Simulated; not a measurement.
# Ba2CaOsO6, PBE: a self-consistent calculation at fixed positions

Program: an electronic-structure code (development build), plane waves with its own PAW datasets. The cell is a slab in vacuum. It was generated, and needn't be a real material.

## Input

Lengths are in Å, energies in eV and positions fractional. Keys for the starting density, mixing and convergence are left out.

```yaml
crystal:
  lattice:
    - [5.902685, 0.0, 0.0]
    - [2.991129, 5.149323, 0.0]
    - [0.0, 0.0, 13.820767]
  atoms:
    - { symbol: Ba, position: [0.477901, 0.442269, 0.228336] }
    - { symbol: Ba, position: [0.749258, 0.796117, 0.042574] }
    - { symbol: Ca, position: [0.765512, 0.816752, 0.295933] }
    - { symbol: Os, position: [0.139464, 0.143697, 0.113007] }
    - { symbol: O, position: [0.410181, 0.970037, 0.199911] }
    - { symbol: O, position: [0.288348, 0.2882, 0.033574] }
    - { symbol: O, position: [0.82598, 0.276126, 0.05757] }
    - { symbol: O, position: [0.907316, 0.974259, 0.218776] }
    - { symbol: O, position: [0.947045, 0.433679, 0.204202] }
    - { symbol: O, position: [0.288692, 0.787896, 0.05348] }
kpoints:
  mp_grid: { grid: [4, 4, 1], shift: [0.0, 0.0, 0.0] }
magnetization:
  spin_polarized: false
scf:
  occupations: { method: fermi_dirac }
  lower_state_search: "off"
hamiltonian:
  pseudopotentials: { kind: paw }
  xc: pbe
basis:
  ecutwfc: 420
```

## Result

- Free energy: -28507.1967 eV per cell, -2850.7197 eV per atom (its zero depends on the PAW datasets)
- Energy extrapolated to zero smearing: -28507.0588 eV per cell
- Valence electrons: 82
- k-points at the start of the run: 10
- Spin: not polarised

Electrons near each atom are the smooth valence density's integral over a sphere (radii in Å: Ba 1.40, Ca 1.40, Os 1.40, O 0.95). The spheres may overlap, only waves up to 11 Å⁻¹ are summed, and the values aren't ionic charges.

| Atom | Electrons |
|---|---|
| Ba 1 | 7.34 |
| Ba 2 | 7.34 |
| Ca 3 | 9.07 |
| Os 4 | 15.82 |
| O 5 | 5.74 |
| O 6 | 5.60 |
| O 7 | 5.70 |
| O 8 | 5.65 |
| O 9 | 5.65 |
| O 10 | 5.54 |

Long-wave Fourier components of the smooth valence density, as its integral over the cell times exp(-iG·r), in electrons:

| h k l | d, Å | Re | Im |
|---|---|---|---|
| 0 0 1 | 13.821 | 41.2 | -53.6 |
| 0 0 2 | 6.910 | -6.79 | -34.0 |
| 0 1 0 | 5.149 | 11.8 | -4.66 |
| 1 1 0 | 5.138 | -9.31 | -10.7 |
| 1 0 0 | 5.104 | 7.57 | -0.40 |
| 0 1 1 | 4.825 | 4.45 | -17.3 |
| 0 1 -1 | 4.825 | 7.87 | -0.86 |
| 1 1 1 | 4.816 | -8.32 | -6.72 |
| 1 1 -1 | 4.816 | 3.17 | -18.2 |
| 1 0 1 | 4.788 | 8.29 | -14.1 |
| 1 0 -1 | 4.788 | 2.75 | -3.79 |
| 0 0 3 | 4.607 | -0.67 | -5.12 |
| 0 1 2 | 4.129 | -13.5 | -11.6 |
| 0 1 -2 | 4.129 | 11.4 | 2.05 |

This state isn't known to be the ground state.
